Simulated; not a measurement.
# Sr2Cu3S2O2, PBE: a self-consistent calculation at fixed positions

Program: an electronic-structure code (development build), plane waves with its own PAW datasets. The cell is strained, with displaced atoms. It was generated, and needn't be a real material.

## Input

Lengths are in Å, energies in eV and positions fractional. Keys for the starting density, mixing and convergence are left out.

```yaml
crystal:
  lattice:
    - [-0.00834, 4.066414, -0.042481]
    - [3.91397, -0.00834, 0.059818]
    - [1.813819, 2.127748, -9.216066]
  atoms:
    - { symbol: Sr, position: [0.589299, 0.595205, 0.816029] }
    - { symbol: Sr, position: [0.410101, 0.406734, 0.185268] }
    - { symbol: Cu, position: [0.008199, 0.001008, 0.997374] }
    - { symbol: S, position: [0.173547, 0.167822, 0.65639] }
    - { symbol: S, position: [0.825944, 0.834765, 0.342224] }
    - { symbol: Cu, position: [0.247295, 0.761811, 0.501028] }
    - { symbol: Cu, position: [0.747109, 0.255, 0.502176] }
    - { symbol: O, position: [0.002483, 0.507044, 0.006054] }
    - { symbol: O, position: [0.498323, 0.992301, 0.003356] }
kpoints:
  mp_grid: { grid: [5, 5, 2], shift: [0.5, 0.5, 0.0] }
magnetization:
  spin_polarized: false
scf:
  occupations: { method: gaussian, width: 0.0519 }
  lower_state_search: "off"
hamiltonian:
  pseudopotentials: { kind: paw }
  xc: pbe
basis:
  ecutwfc: 420
```

## Result

- Free energy: -29909.7524 eV per cell, -3323.3058 eV per atom (its zero depends on the PAW datasets)
- Energy extrapolated to zero smearing: -29909.7487 eV per cell
- Valence electrons: 101
- k-points at the start of the run: 26
- Spin: not polarised

Electrons near each atom are the smooth valence density's integral over a sphere (radii in Å: Sr 1.40, Cu 1.40, S 1.32, O 0.95). The spheres may overlap, only waves up to 11 Å⁻¹ are summed, and the values aren't ionic charges.

| Atom | Electrons |
|---|---|
| Sr 1 | 8.08 |
| Sr 2 | 8.09 |
| Cu 3 | 18.90 |
| S 4 | 5.40 |
| S 5 | 5.39 |
| Cu 6 | 18.49 |
| Cu 7 | 18.47 |
| O 8 | 5.65 |
| O 9 | 5.64 |

Long-wave Fourier components of the smooth valence density, as its integral over the cell times exp(-iG·r), in electrons:

| h k l | d, Å | Re | Im |
|---|---|---|---|
| 0 0 1 | 9.220 | -5.56 | 0.26 |
| 0 0 2 | 4.610 | 48.4 | -0.73 |
| 1 0 1 | 3.988 | 9.49 | -0.74 |
| 1 0 0 | 3.953 | 9.15 | -0.97 |
| 0 1 0 | 3.851 | 10.3 | 0.37 |
| 0 1 1 | 3.804 | 8.55 | 0.85 |
| 1 0 2 | 3.424 | 10.9 | -0.64 |
| 1 0 -1 | 3.359 | 10.5 | -1.06 |
| 0 1 -1 | 3.347 | 9.97 | 0.11 |
| 0 1 2 | 3.256 | 11.0 | 0.97 |
| 0 0 3 | 3.073 | -9.29 | 1.00 |
| 1 -1 0 | 2.824 | -9.53 | -2.48 |
| 1 1 1 | 2.814 | -9.57 | 0.88 |
| 1 0 3 | 2.761 | 24.4 | -0.39 |

This state isn't known to be the ground state.
